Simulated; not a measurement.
# Ho2Li2S4, PBE +U: a self-consistent calculation at fixed positions

Program: an electronic-structure code (development build), plane waves with its own PAW datasets. The cell is a known structure type with other elements put in, at an estimated volume. It was generated, and needn't be a real material.

## Input

Lengths are in Å, energies in eV and positions fractional. Keys for the starting density, mixing and convergence are left out.

```yaml
crystal:
  lattice:
    - [1.90361015, 3.29715132, 0.0]
    - [5.71083046, -3.29715132, 0.0]
    - [0.0, -2.19809785, 6.47436909]
  atoms:
    - { symbol: Ho, position: [0.25, 0.25, 0.5], spin: 4.0 }
    - { symbol: Ho, position: [0.75, 0.75, 0.5], spin: -4.0 }
    - { symbol: Li, position: [0.0, 0.0, 0.0], spin: 0.0 }
    - { symbol: Li, position: [0.5, 0.5, 0.0], spin: 0.0 }
    - { symbol: S, position: [0.36219, 0.87927, 0.72438], spin: 0.0 }
    - { symbol: S, position: [0.86219, 0.37927, 0.72438], spin: 0.0 }
    - { symbol: S, position: [0.13781, 0.62073, 0.27562], spin: 0.0 }
    - { symbol: S, position: [0.63781, 0.12073, 0.27562], spin: 0.0 }
kpoints:
  mp_grid: { grid: [5, 3, 3], shift: [0.5, 0.5, 0.5] }
magnetization:
  spin_polarized: true
scf:
  occupations: { method: fermi_dirac, width: 0.023 }
hamiltonian:
  pseudopotentials: { kind: paw }
  xc: pbe
  hubbard:
    projectors: all-electron-ortho-atomic
    sites: [{ species: Ho, l: f, u_eff: 6.78 }]
basis:
  ecutwfc: 420
```

## Result

- Free energy: -26669.1500 eV per cell, -3333.6438 eV per atom (its zero depends on the PAW datasets)
- Energy extrapolated to zero smearing: -26669.1500 eV per cell
- Valence electrons: 72
- k-points at the start of the run: 23
- Spin: collinear
- Total spin moment of the cell: about 0.0 μB

Electrons near each atom are the smooth valence density's integral over a sphere (radii in Å: Ho 1.40, Li 1.40, S 1.32). The spheres may overlap, only waves up to 11 Å⁻¹ are summed, and the values aren't ionic charges. The spin moments are the program's own, from other spheres that don't overlap.

| Atom | Electrons | Spin moment, μB |
|---|---|---|
| Ho 1 | 18.92 | 3.98 |
| Ho 2 | 18.92 | -3.98 |
| Li 3 | 2.40 | 0.00 |
| Li 4 | 2.40 | 0.00 |
| S 5 | 5.48 | 0.00 |
| S 6 | 5.48 | 0.00 |
| S 7 | 5.48 | 0.00 |
| S 8 | 5.48 | 0.00 |

Long-wave Fourier components of the smooth valence density, as its integral over the cell times exp(-iG·r), in electrons:

| h k l | d, Å | Re | Im |
|---|---|---|---|
| 0 0 1 | 6.474 | -35.4 | 0.00 |
| 1 1 0 | 3.251 | -23.8 | 0.00 |
| 1 -1 -1 | 3.251 | -23.8 | 0.00 |
| 0 2 0 | 3.251 | -23.8 | 0.00 |
| 0 0 2 | 3.237 | 20.4 | 0.00 |
| 1 1 -1 | 3.122 | 19.7 | 0.00 |
| 1 -1 0 | 3.122 | 19.7 | 0.00 |
| 0 2 1 | 3.122 | 19.7 | 0.00 |
| 0 2 -1 | 2.728 | 37.2 | 0.00 |
| 1 1 1 | 2.728 | 37.2 | 0.00 |
| 1 -1 -2 | 2.728 | 37.2 | 0.00 |
| 1 1 -2 | 2.514 | -18.0 | 0.00 |
| 1 -1 1 | 2.514 | -18.0 | 0.00 |
| 0 2 2 | 2.514 | -18.0 | 0.00 |

This state isn't known to be the ground state. An open f shell has many self-consistent states, and a run often ends in a higher one.
